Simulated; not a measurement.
# IAg, a composed functional: a self-consistent calculation at fixed positions

Program: an electronic-structure code (development build), plane waves with its own PAW datasets. The system is an isolated atom, molecule or cluster in a periodic box.

## Input

Lengths are in Å, energies in eV and positions fractional. Keys for the starting density, mixing and convergence are left out.

```yaml
crystal:
  lattice:
    - [12.515093, 0.0, 0.0]
    - [0.0, 13.049082, 0.0]
    - [0.0, 0.0, 11.706865]
  atoms:
    - { symbol: I, position: [0.951716, 0.367019, 0.376092] }
    - { symbol: Ag, position: [0.063423, 0.548624, 0.325288] }
kpoints:
  mp_grid: { grid: [1, 1, 1], shift: [0.0, 0.0, 0.0] }
magnetization:
  spin_polarized: false
scf:
  occupations: { method: cold, width: 0.0354 }
  lower_state_search: "off"
hamiltonian:
  pseudopotentials: { kind: paw }
  xc:
    exchange: { pbe: { weight: 1.0, kappa: 1.171, mu: 0.1302 } }
    correlation: pbesol
basis:
  ecutwfc: 420
```

## Result

- Free energy: -14969.1181 eV per cell, -7484.5591 eV per atom (its zero depends on the PAW datasets)
- Energy extrapolated to zero smearing: -14969.1181 eV per cell
- Valence electrons: 36
- k-points at the start of the run: 1
- Spin: not polarised

Electrons near each atom are the smooth valence density's integral over a sphere (radii in Å: I 1.40, Ag 1.40). The spheres may overlap, only waves up to 11 Å⁻¹ are summed, and the values aren't ionic charges.

| Atom | Electrons |
|---|---|
| I 1 | 15.02 |
| Ag 2 | 17.78 |

Long-wave Fourier components of the smooth valence density, as its integral over the cell times exp(-iG·r), in electrons:

| h k l | d, Å | Re | Im |
|---|---|---|---|
| 0 1 0 | 13.049 | -28.7 | -6.98 |
| 1 0 0 | 12.515 | 32.7 | -2.06 |
| 0 0 1 | 11.707 | -20.1 | -27.8 |
| 1 1 0 | 9.032 | -20.5 | -3.21 |
| 1 -1 0 | 9.032 | -31.6 | 9.83 |
| 0 1 1 | 8.714 | 11.8 | 28.7 |
| 0 1 -1 | 8.714 | 19.1 | -16.6 |
| 1 0 1 | 8.550 | -21.0 | -25.5 |
| 1 0 -1 | 8.550 | -15.6 | 25.0 |
| 1 1 1 | 7.151 | 10.8 | 21.3 |
| 1 1 -1 | 7.151 | 10.7 | -11.5 |
| 1 -1 1 | 7.151 | 24.3 | 18.4 |
| 1 -1 -1 | 7.151 | 10.4 | -31.0 |
| 0 2 0 | 6.524 | 12.6 | 5.41 |

This state isn't known to be the ground state.
